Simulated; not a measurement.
# CoMn, a composed functional: a self-consistent calculation at fixed positions

Program: an electronic-structure code (development build), plane waves with its own PAW datasets. The cell is a known structure type with other elements put in, then strained and with its atoms displaced. It was generated, and needn't be a real material.

## Input

Lengths are in Å, energies in eV and positions fractional. Keys for the starting density, mixing and convergence are left out.

```yaml
crystal:
  lattice:
    - [2.847253, -0.040141, -0.005044]
    - [-0.040141, 2.89742, 0.027048]
    - [-0.005044, 0.027048, 2.948176]
  atoms:
    - { symbol: Co, position: [0.539427, 0.507496, 0.514853], spin: 3.0 }
    - { symbol: Mn, position: [0.015818, 0.059779, 0.035334], spin: 4.5 }
kpoints:
  mp_grid: { grid: [6, 6, 6], shift: [0, 0, 0] }
magnetization:
  spin_polarized: true
scf:
  occupations: { method: gaussian, width: 0.0501 }
hamiltonian:
  pseudopotentials: { kind: paw }
  xc:
    exchange: pbe
    correlation: pbe
    exx: { coeff: 0.125, omega: 0.101 }
basis:
  ecutwfc: 420
```

## Result

- Free energy: -9023.1101 eV per cell, -4511.5550 eV per atom (its zero depends on the PAW datasets)
- Energy extrapolated to zero smearing: -9023.1099 eV per cell
- Valence electrons: 32
- k-points at the start of the run: 112
- Spin: collinear
- Total spin moment of the cell: about 4.2 μB

Electrons near each atom are the smooth valence density's integral over a sphere (radii in Å: Co 1.39, Mn 1.40). The spheres may overlap, only waves up to 11 Å⁻¹ are summed, and the values aren't ionic charges. The spin moments are the program's own, from other spheres that don't overlap.

| Atom | Electrons | Spin moment, μB |
|---|---|---|
| Co 1 | 16.86 | 1.12 |
| Mn 2 | 14.65 | 3.15 |

Long-wave Fourier components of the smooth valence density, as its integral over the cell times exp(-iG·r), in electrons:

| h k l | d, Å | Re | Im |
|---|---|---|---|
| 0 0 1 | 2.948 | -2.44 | -1.10 |
| 0 1 0 | 2.896 | -2.93 | -3.16 |
| 1 0 0 | 2.846 | -1.90 | 2.02 |
| 0 1 1 | 2.085 | 16.2 | -5.76 |
| 1 -1 0 | 2.059 | 17.0 | 0.14 |
| 1 0 -1 | 2.051 | 17.2 | -0.56 |
| 0 1 -1 | 2.047 | 17.3 | -0.72 |
| 1 0 1 | 2.045 | 16.4 | -5.66 |
| 1 1 0 | 2.002 | 15.8 | -6.19 |
| 1 -1 -1 | 1.700 | -2.65 | 3.84 |
| 1 -1 1 | 1.676 | -1.60 | 2.65 |
| 1 1 1 | 1.665 | -2.74 | -0.86 |
| 1 1 -1 | 1.648 | -1.96 | 0.08 |
| 0 0 2 | 1.474 | 11.4 | -3.46 |

This state isn't known to be the ground state.
